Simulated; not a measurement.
# NiNbF6, r2SCAN +U: a self-consistent calculation at fixed positions

Program: an electronic-structure code (development build), plane waves with its own PAW datasets. The cell is a known structure type with other elements put in, at an estimated volume. It was generated, and needn't be a real material.

## Input

Lengths are in Å, energies in eV and positions fractional. Keys for the starting density, mixing and convergence are left out.

```yaml
crystal:
  lattice:
    - [5.40589868, 0.0, 0.0]
    - [-2.70294985, 4.68164872, 0.0]
    - [0.0, -3.12109611, 4.81829675]
  atoms:
    - { symbol: Ni, position: [0.5, 0.0, 0.5] }
    - { symbol: Nb, position: [0.0, 0.0, 0.0] }
    - { symbol: F, position: [0.3427, 0.4819, 0.2427] }
    - { symbol: F, position: [0.7608, 0.1035, 0.2427] }
    - { symbol: F, position: [0.1392, 0.9, 0.2427] }
    - { symbol: F, position: [0.6573, 0.5181, 0.7573] }
    - { symbol: F, position: [0.2392, 0.8965, 0.7573] }
    - { symbol: F, position: [0.8608, 0.1, 0.7573] }
kpoints:
  mp_grid: { grid: [4, 5, 4], shift: [0.0, 0.0, 0.0] }
magnetization:
  spin_polarized: true
scf:
  occupations: { method: cold, width: 0.0473 }
hamiltonian:
  pseudopotentials: { kind: paw }
  xc: r2scan
  hubbard:
    projectors: all-electron-ortho-atomic
    sites:
      - { species: Nb, l: d, u_eff: 2.38 }
      - { species: Ni, l: d, u_eff: 5.55 }
basis:
  ecutwfc: 500
```

## Result

- Free energy: -15270.3620 eV per cell, -1908.7953 eV per atom (its zero depends on the PAW datasets)
- Energy extrapolated to zero smearing: -15270.3620 eV per cell
- Valence electrons: 73
- k-points at the start of the run: 42
- Spin: collinear
- Total spin moment of the cell: about 1.0 μB

Electrons near each atom are the smooth valence density's integral over a sphere (radii in Å: Ni 1.38, Nb 1.40, F 0.96). The spheres may overlap, only waves up to 11 Å⁻¹ are summed, and the values aren't ionic charges. The spin moments are the program's own, from other spheres that don't overlap.

| Atom | Electrons | Spin moment, μB |
|---|---|---|
| Ni 1 | 16.90 | 1.82 |
| Nb 2 | 11.69 | -0.49 |
| F 3 | 6.77 | -0.01 |
| F 4 | 6.77 | 0.01 |
| F 5 | 6.77 | 0.01 |
| F 6 | 6.77 | -0.01 |
| F 7 | 6.77 | 0.01 |
| F 8 | 6.77 | 0.01 |

Long-wave Fourier components of the smooth valence density, as the integral over the cell of the density times exp(-iG·r), in electrons:

| h k l | d, Å | Re | Im |
|---|---|---|---|
| 0 0 1 | 4.818 | -4.39 | 0.00 |
| 1 0 0 | 4.454 | -4.30 | 0.00 |
| 1 -1 0 | 4.454 | -4.28 | 0.00 |
| 0 1 -1 | 4.454 | -4.23 | 0.00 |
| 1 -1 1 | 3.929 | 30.4 | 0.00 |
| 1 0 -1 | 3.929 | 30.4 | 0.00 |
| 0 1 0 | 3.929 | 30.3 | 0.00 |
| 0 1 -2 | 2.861 | 13.0 | 0.00 |
| 1 0 1 | 2.861 | 12.8 | 0.00 |
| 1 -1 -1 | 2.861 | 12.9 | 0.00 |
| 1 1 -1 | 2.703 | 5.07 | 0.00 |
| 2 -1 0 | 2.703 | 4.99 | 0.00 |
| 1 -2 1 | 2.703 | 5.06 | 0.00 |
| 1 0 -2 | 2.460 | -7.68 | 0.00 |

This state isn't known to be the ground state.
